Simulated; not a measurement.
# SnH3Cl, a composed functional: a self-consistent calculation at fixed positions

Program: an electronic-structure code (development build), plane waves with its own PAW datasets. The system is an isolated atom, molecule or cluster in a periodic box.

## Input

Lengths are in Å, energies in eV and positions fractional. Keys for the starting density, mixing and convergence are left out.

```yaml
crystal:
  lattice:
    - [11.509751, 0.0, 0.0]
    - [0.0, 11.593248, 0.0]
    - [0.0, 0.0, 11.17042]
  atoms:
    - { symbol: Sn, position: [0.496012361, 0.465307603, 0.495335344] }
    - { symbol: H, position: [0.61849413, 0.522734609, 0.425687578] }
    - { symbol: Cl, position: [0.38150587, 0.621241828, 0.578909321] }
    - { symbol: H, position: [0.417565592, 0.390295395, 0.393095104] }
    - { symbol: H, position: [0.541497938, 0.378758172, 0.606904896] }
kpoints:
  mp_grid: { grid: [1, 1, 1], shift: [0, 0, 0] }
magnetization:
  spin_polarized: false
scf:
  occupations: { method: fermi_dirac }
hamiltonian:
  pseudopotentials: { kind: paw }
  xc:
    exchange: pbe
    correlation: pbe
    exx: { coeff: 0.198, omega: 0.305 }
basis:
  ecutwfc: 420
```

## Result

- Free energy: -7155.3063 eV per cell, -1431.0613 eV per atom (its zero depends on the PAW datasets)
- Valence electrons: 24
- k-points at the start of the run: 1
- Spin: not polarised

Electrons near each atom are the smooth valence density's integral over a sphere (radii in Å: Sn 1.40, H 0.66, Cl 1.28). The spheres may overlap, only waves up to 11 Å⁻¹ are summed, and the values aren't ionic charges.

| Atom | Electrons |
|---|---|
| Sn 1 | 12.47 |
| H 2 | 0.64 |
| Cl 3 | 6.18 |
| H 4 | 0.66 |
| H 5 | 0.67 |

Long-wave Fourier components of the smooth valence density, as its integral over the cell times exp(-iG·r), in electrons:

| h k l | d, Å | Re | Im |
|---|---|---|---|
| 0 1 0 | 11.593 | -20.2 | 0.74 |
| 1 0 0 | 11.510 | -20.7 | -4.53 |
| 0 0 1 | 11.170 | -21.5 | 2.42 |
| 1 1 0 | 8.168 | 20.5 | 3.52 |
| 1 -1 0 | 8.168 | 15.0 | 2.58 |
| 0 1 1 | 8.044 | 16.2 | -1.80 |
| 0 1 -1 | 8.044 | 20.5 | 1.04 |
| 1 0 1 | 8.016 | 20.7 | 2.12 |
| 1 0 -1 | 8.016 | 16.8 | 5.43 |
| 1 1 1 | 6.593 | -18.5 | -0.53 |
| 1 1 -1 | 6.593 | -18.6 | -5.82 |
| 1 -1 1 | 6.593 | -16.8 | -2.68 |
| 1 -1 -1 | 6.593 | -11.1 | -1.13 |
| 0 2 0 | 5.797 | 11.9 | 0.54 |

This state isn't known to be the ground state.
